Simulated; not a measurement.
# Cl6Ga2, PBE: a self-consistent calculation at fixed positions

Program: an electronic-structure code (development build), plane waves with its own PAW datasets. The cell matches entry 8103997 of the Crystallography Open Database, at 0.979 times its volume per atom.

## Input

Lengths are in Å, energies in eV and positions fractional. Keys for the starting density, mixing and convergence are left out.

```yaml
crystal:
  lattice:
    - [0.0, 6.807563, 0.0]
    - [5.93266, -3.403782, 0.0]
    - [-1.848152, 3.403782, -5.686287]
  atoms:
    - { symbol: Cl, position: [0.7369, 0.0, 0.0] }
    - { symbol: Cl, position: [0.2631, 0.0, 0.0] }
    - { symbol: Cl, position: [0.30765, 0.1744, 0.5591] }
    - { symbol: Cl, position: [0.69235, 0.8256, 0.4409] }
    - { symbol: Cl, position: [0.17873, 0.55276, 0.1953] }
    - { symbol: Cl, position: [0.82127, 0.44724, 0.8047] }
    - { symbol: Ga, position: [0.34131, 0.91264, 0.23002] }
    - { symbol: Ga, position: [0.65869, 0.08736, 0.76998] }
kpoints:
  mp_grid: { grid: [3, 3, 3], shift: [0.0, 0.5, 0.5] }
magnetization:
  spin_polarized: false
scf:
  occupations: { method: methfessel_paxton, width: 0.0491 }
  lower_state_search: "off"
hamiltonian:
  pseudopotentials: { kind: paw }
  xc: pbe
basis:
  ecutwfc: 420
```

## Result

- Free energy: -14051.6580 eV per cell, -1756.4573 eV per atom (its zero depends on the PAW datasets)
- Energy extrapolated to zero smearing: -14051.6580 eV per cell
- Valence electrons: 68
- k-points at the start of the run: 10
- Spin: not polarised

Electrons near each atom are the smooth valence density's integral over a sphere (radii in Å: Cl 1.28, Ga 1.40). The spheres may overlap, only waves up to 11 Å⁻¹ are summed, and the values aren't ionic charges.

| Atom | Electrons |
|---|---|
| Cl 1 | 6.26 |
| Cl 2 | 6.26 |
| Cl 3 | 6.27 |
| Cl 4 | 6.27 |
| Cl 5 | 6.27 |
| Cl 6 | 6.27 |
| Ga 7 | 12.55 |
| Ga 8 | 12.55 |

Long-wave Fourier components of the smooth valence density, as its integral over the cell times exp(-iG·r), in electrons:

| h k l | d, Å | Re | Im |
|---|---|---|---|
| 0 0 1 | 5.686 | 7.32 | 0.00 |
| 0 1 0 | 5.642 | 24.9 | 0.00 |
| 1 -1 1 | 5.560 | -12.3 | 0.00 |
| 1 0 0 | 5.560 | -12.3 | 0.00 |
| 1 0 1 | 4.881 | -20.9 | 0.00 |
| 1 -1 0 | 4.881 | -20.9 | 0.00 |
| 0 1 -1 | 4.818 | -13.0 | 0.00 |
| 0 1 1 | 3.501 | 19.3 | 0.00 |
| 1 0 -1 | 3.439 | 22.1 | 0.00 |
| 1 -1 2 | 3.439 | 22.1 | 0.00 |
| 1 1 0 | 3.419 | -10.2 | 0.00 |
| 1 -2 1 | 3.419 | -10.2 | 0.00 |
| 2 -1 1 | 3.404 | 27.4 | 0.00 |
| 1 0 2 | 2.969 | -7.37 | 0.00 |

This state isn't known to be the ground state.
